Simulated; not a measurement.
# Li4Pb2Cd2, r2SCAN: a self-consistent calculation at fixed positions

Program: an electronic-structure code (development build), plane waves with its own PAW datasets. The cell is strained, with displaced atoms. It was generated, and needn't be a real material.

## Input

Lengths are in Å, energies in eV and positions fractional. Keys for the starting density, mixing and convergence are left out.

```yaml
crystal:
  lattice:
    - [-3.309991, 6.686537, 3.40701]
    - [3.404371, 0.039573, 3.422245]
    - [3.4879, 3.454202, -0.043957]
  atoms:
    - { symbol: Li, position: [0.119587, 0.399577, 0.23862] }
    - { symbol: Li, position: [0.624444, 0.848401, 0.24719] }
    - { symbol: Pb, position: [0.979663, 0.998039, 0.027177] }
    - { symbol: Pb, position: [0.490235, 0.5082, 0.995844] }
    - { symbol: Cd, position: [0.383611, 0.127119, 0.764604] }
    - { symbol: Cd, position: [0.889202, 0.57654, 0.740366] }
    - { symbol: Li, position: [0.257304, 0.747991, 0.500089] }
    - { symbol: Li, position: [0.755192, 0.263812, 0.493684] }
kpoints:
  mp_grid: { grid: [3, 4, 5], shift: [0.5, 0.5, 0.0] }
magnetization:
  spin_polarized: false
scf:
  occupations: { method: methfessel_paxton, width: 0.2401 }
  lower_state_search: "off"
hamiltonian:
  pseudopotentials: { kind: paw }
  xc: r2scan
basis:
  ecutwfc: 500
```

## Result

- Free energy: -41200.5334 eV per cell, -5150.0667 eV per atom (its zero depends on the PAW datasets)
- Energy extrapolated to zero smearing: -41200.5322 eV per cell
- Valence electrons: 80
- k-points at the start of the run: 30
- Spin: not polarised

Electrons near each atom are the smooth valence density's integral over a sphere (radii in Å: Li 1.40, Pb 1.40, Cd 1.40). The spheres may overlap, only waves up to 11 Å⁻¹ are summed, and the values aren't ionic charges.

| Atom | Electrons |
|---|---|
| Li 1 | 2.59 |
| Li 2 | 2.62 |
| Pb 3 | 12.23 |
| Pb 4 | 12.19 |
| Cd 5 | 18.79 |
| Cd 6 | 18.85 |
| Li 7 | 2.52 |
| Li 8 | 2.55 |

Long-wave Fourier components of the smooth valence density, as its integral over the cell times exp(-iG·r), in electrons:

| h k l | d, Å | Re | Im |
|---|---|---|---|
| 1 0 0 | 7.776 | 0.38 | 0.40 |
| 1 0 1 | 4.158 | -1.14 | -2.63 |
| 0 1 1 | 4.150 | 6.31 | -5.40 |
| 0 1 0 | 4.131 | -3.73 | -2.93 |
| 0 0 1 | 4.030 | 15.8 | 25.8 |
| 1 1 1 | 3.962 | 16.5 | -26.1 |
| 1 -1 0 | 3.900 | 8.05 | -23.7 |
| 2 0 0 | 3.888 | 19.0 | 30.5 |
| 1 1 0 | 3.440 | -11.8 | -1.24 |
| 1 -1 -1 | 3.421 | -10.9 | 8.86 |
| 2 0 1 | 3.387 | -11.8 | 6.00 |
| 1 0 -1 | 3.188 | -2.32 | 0.30 |
| 2 1 1 | 3.124 | 4.16 | 3.61 |
| 2 -1 0 | 3.072 | -5.06 | -1.52 |

This state isn't known to be the ground state.
